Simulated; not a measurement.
# Sn4Cu4La2, a composed functional: a self-consistent calculation at fixed positions

Program: an electronic-structure code (development build), plane waves with its own PAW datasets. The cell is strained, with displaced atoms. It was generated, and needn't be a real material.

## Input

Lengths are in Å, energies in eV and positions fractional. Keys for the starting density, mixing and convergence are left out.

```yaml
crystal:
  lattice:
    - [4.455223, -0.000958, -0.024211]
    - [-0.000958, 4.44565, 0.016582]
    - [-0.056996, 0.039037, 10.297606]
  atoms:
    - { symbol: Sn, position: [0.963407, 0.505691, 0.911567] }
    - { symbol: Sn, position: [0.455322, 0.986054, 0.131236] }
    - { symbol: Cu, position: [0.968661, 0.550859, 0.626789] }
    - { symbol: Cu, position: [0.526345, 0.990258, 0.400317] }
    - { symbol: La, position: [0.998071, 0.556469, 0.212962] }
    - { symbol: La, position: [0.505256, 0.965804, 0.757252] }
    - { symbol: Sn, position: [0.970911, 0.02623, 0.473408] }
    - { symbol: Sn, position: [0.435883, 0.534199, 0.489973] }
    - { symbol: Cu, position: [0.021288, 0.935107, 0.993412] }
    - { symbol: Cu, position: [0.453497, 0.527754, 0.981416] }
kpoints:
  mp_grid: { grid: [4, 4, 2], shift: [0.5, 0.0, 0.0] }
magnetization:
  spin_polarized: false
scf:
  occupations: { method: methfessel_paxton, width: 0.0194 }
  lower_state_search: "off"
hamiltonian:
  pseudopotentials: { kind: paw }
  xc: { exchange: pbe, correlation: vwn5 }
basis:
  ecutwfc: 420
```

## Result

- Free energy: -63584.9828 eV per cell, -6358.4983 eV per atom (its zero depends on the PAW datasets)
- Energy extrapolated to zero smearing: -63584.9830 eV per cell
- Valence electrons: 154
- k-points at the start of the run: 16
- Spin: not polarised

Electrons near each atom are the smooth valence density's integral over a sphere (radii in Å: Sn 1.40, Cu 1.40, La 1.40). The spheres may overlap, only waves up to 11 Å⁻¹ are summed, and the values aren't ionic charges.

| Atom | Electrons |
|---|---|
| Sn 1 | 12.91 |
| Sn 2 | 12.57 |
| Cu 3 | 18.61 |
| Cu 4 | 19.26 |
| La 5 | 8.37 |
| La 6 | 8.22 |
| Sn 7 | 12.71 |
| Sn 8 | 12.59 |
| Cu 9 | 19.20 |
| Cu 10 | 19.01 |

Long-wave Fourier components of the smooth valence density, as its integral over the cell times exp(-iG·r), in electrons:

| h k l | d, Å | Re | Im |
|---|---|---|---|
| 0 0 1 | 10.297 | 5.70 | -0.22 |
| 0 0 2 | 5.149 | 50.8 | 5.80 |
| 1 0 0 | 4.455 | 1.34 | -3.47 |
| 0 1 0 | 4.446 | -0.07 | 21.4 |
| 1 0 -1 | 4.105 | 8.41 | -28.2 |
| 0 1 1 | 4.093 | -8.78 | -18.5 |
| 1 0 1 | 4.072 | 1.43 | 10.1 |
| 0 1 -1 | 4.070 | -3.57 | 30.2 |
| 0 0 3 | 3.432 | 16.8 | -0.65 |
| 1 0 -2 | 3.387 | 3.63 | 9.15 |
| 0 1 2 | 3.377 | 3.03 | 20.9 |
| 0 1 -2 | 3.352 | -5.42 | -7.12 |
| 1 0 2 | 3.351 | -1.69 | -22.5 |
| 1 -1 0 | 3.147 | -11.1 | -1.47 |

This state isn't known to be the ground state.
